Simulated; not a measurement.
# Si, PBE: a self-consistent calculation at fixed positions

Program: an electronic-structure code (development build), plane waves with its own PAW datasets. The system is an isolated atom, molecule or cluster in a periodic box.

## Input

Lengths are in Å, energies in eV and positions fractional. Keys for the starting density, mixing and convergence are left out.

```yaml
crystal:
  lattice:
    - [6.319555, 0.0, 0.0]
    - [0.0, 7.448541, 0.0]
    - [0.0, 0.0, 5.400111]
  atoms:
    - { symbol: Si, position: [0.306579, 0.435289, 0.557242] }
kpoints:
  mp_grid: { grid: [1, 1, 1], shift: [0.0, 0.0, 0.0] }
magnetization:
  spin_polarized: false
scf:
  occupations: { method: fermi_dirac }
  lower_state_search: "off"
hamiltonian:
  pseudopotentials: { kind: paw }
  xc: pbe
basis:
  ecutwfc: 420
```

## Result

- Free energy: -630.6671 eV per cell, -630.6671 eV per atom (its zero depends on the PAW datasets)
- Energy extrapolated to zero smearing: -630.4890 eV per cell
- Valence electrons: 4
- k-points at the start of the run: 1
- Spin: not polarised

Electrons near each atom are the smooth valence density's integral over a sphere (radii in Å: Si 1.40). The spheres may overlap, only waves up to 11 Å⁻¹ are summed, and the values aren't ionic charges.

| Atom | Electrons |
|---|---|
| Si 1 | 2.55 |

Long-wave Fourier components of the smooth valence density, as its integral over the cell times exp(-iG·r), in electrons:

| h k l | d, Å | Re | Im |
|---|---|---|---|
| 0 1 0 | 7.449 | -2.83 | -1.22 |
| 1 0 0 | 6.320 | -1.00 | -2.68 |
| 0 0 1 | 5.400 | -2.51 | 0.94 |
| 1 1 0 | 4.819 | -0.11 | 2.22 |
| 1 -1 0 | 4.819 | 1.54 | 1.61 |
| 0 1 1 | 4.372 | 2.10 | 0.10 |
| 0 1 -1 | 4.372 | 1.51 | 1.45 |
| 1 0 1 | 4.105 | 1.28 | 1.47 |
| 1 0 -1 | 4.105 | -0.01 | 1.95 |
| 0 2 0 | 3.724 | 0.98 | 1.03 |
| 1 1 1 | 3.595 | -0.47 | -1.46 |
| 1 1 -1 | 3.595 | 0.61 | -1.41 |
| 1 -1 1 | 3.595 | -1.38 | -0.67 |
| 1 -1 -1 | 3.595 | -0.60 | -1.41 |

This state isn't known to be the ground state.
